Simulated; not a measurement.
# Gd2Rb2Cd2Te6, LDA +U: a self-consistent calculation at fixed positions

Program: an electronic-structure code (development build), plane waves with its own PAW datasets. The cell is a known structure type with other elements put in, then strained and with its atoms displaced. It was generated, and needn't be a real material.

## Input

Lengths are in Å, energies in eV and positions fractional. Keys for the starting density, mixing and convergence are left out.

```yaml
crystal:
  lattice:
    - [4.350266, -0.074182, -0.021767]
    - [2.312389, -8.366225, 0.094597]
    - [0.056752, 0.148636, -11.498223]
  atoms:
    - { symbol: Gd, position: [0.043949, 0.993647, 0.011644] }
    - { symbol: Gd, position: [0.97242, 0.998919, 0.527846] }
    - { symbol: Rb, position: [0.717298, 0.516562, 0.736649] }
    - { symbol: Rb, position: [0.218781, 0.491703, 0.241321] }
    - { symbol: Cd, position: [0.443514, 0.077606, 0.750044] }
    - { symbol: Cd, position: [0.577469, 0.902268, 0.233369] }
    - { symbol: Te, position: [0.279116, 0.245046, 0.967104] }
    - { symbol: Te, position: [0.603556, 0.811564, 0.447377] }
    - { symbol: Te, position: [0.588082, 0.784787, 0.05375] }
    - { symbol: Te, position: [0.362259, 0.232038, 0.551092] }
    - { symbol: Te, position: [0.012395, 0.868392, 0.747119] }
    - { symbol: Te, position: [0.976602, 0.087126, 0.248315] }
kpoints:
  mp_grid: { grid: [4, 2, 2], shift: [0.5, 0.0, 0.5] }
magnetization:
  spin_polarized: false
scf:
  occupations: { method: fermi_dirac }
hamiltonian:
  pseudopotentials: { kind: paw }
  xc: lda
  hubbard: { projectors: atomic, sites: [{ species: Gd, l: f, u_eff: 3.9 }] }
basis:
  ecutwfc: 420
```

## Result

- Free energy: -81784.5150 eV per cell, -6815.3762 eV per atom (its zero depends on the PAW datasets)
- Energy extrapolated to zero smearing: -81784.4025 eV per cell
- Valence electrons: 190
- k-points at the start of the run: 8
- Spin: not polarised

Electrons near each atom are the smooth valence density's integral over a sphere (radii in Å: Gd 1.40, Rb 1.40, Cd 1.40, Te 1.40). The spheres may overlap, only waves up to 11 Å⁻¹ are summed, and the values aren't ionic charges.

| Atom | Electrons |
|---|---|
| Gd 1 | 16.15 |
| Gd 2 | 16.12 |
| Rb 3 | 7.43 |
| Rb 4 | 7.42 |
| Cd 5 | 18.89 |
| Cd 6 | 19.30 |
| Te 7 | 14.21 |
| Te 8 | 14.34 |
| Te 9 | 14.55 |
| Te 10 | 14.26 |
| Te 11 | 14.31 |
| Te 12 | 14.32 |

Eigenvalues of the Hubbard occupation matrices (for one spin):

- Gd 1 4f: 0.01 0.01 0.01 0.86 0.95 0.99 1.00
- Gd 2 4f: 0.01 0.01 0.01 0.84 0.97 0.99 1.00

Long-wave Fourier components of the smooth valence density, as its integral over the cell times exp(-iG·r), in electrons:

| h k l | d, Å | Re | Im |
|---|---|---|---|
| 0 0 1 | 11.495 | 2.32 | -0.24 |
| 0 1 0 | 8.323 | 82.8 | 5.01 |
| 0 1 -1 | 6.826 | -17.7 | 3.18 |
| 0 1 1 | 6.660 | 14.9 | -0.43 |
| 0 0 2 | 5.747 | -1.68 | -16.6 |
| 0 1 -2 | 4.788 | -1.20 | 1.29 |
| 0 1 2 | 4.673 | -0.41 | -14.7 |
| 1 1 0 | 4.242 | -27.3 | -3.50 |
| 1 0 0 | 4.173 | -9.19 | -5.89 |
| 0 2 0 | 4.162 | 13.4 | 13.7 |
| 1 1 1 | 3.985 | -15.4 | -10.2 |
| 1 1 -1 | 3.975 | 11.3 | -13.1 |
| 0 2 -1 | 3.946 | -14.7 | 2.13 |
| 1 0 1 | 3.943 | 16.2 | -7.59 |

This state isn't known to be the ground state.
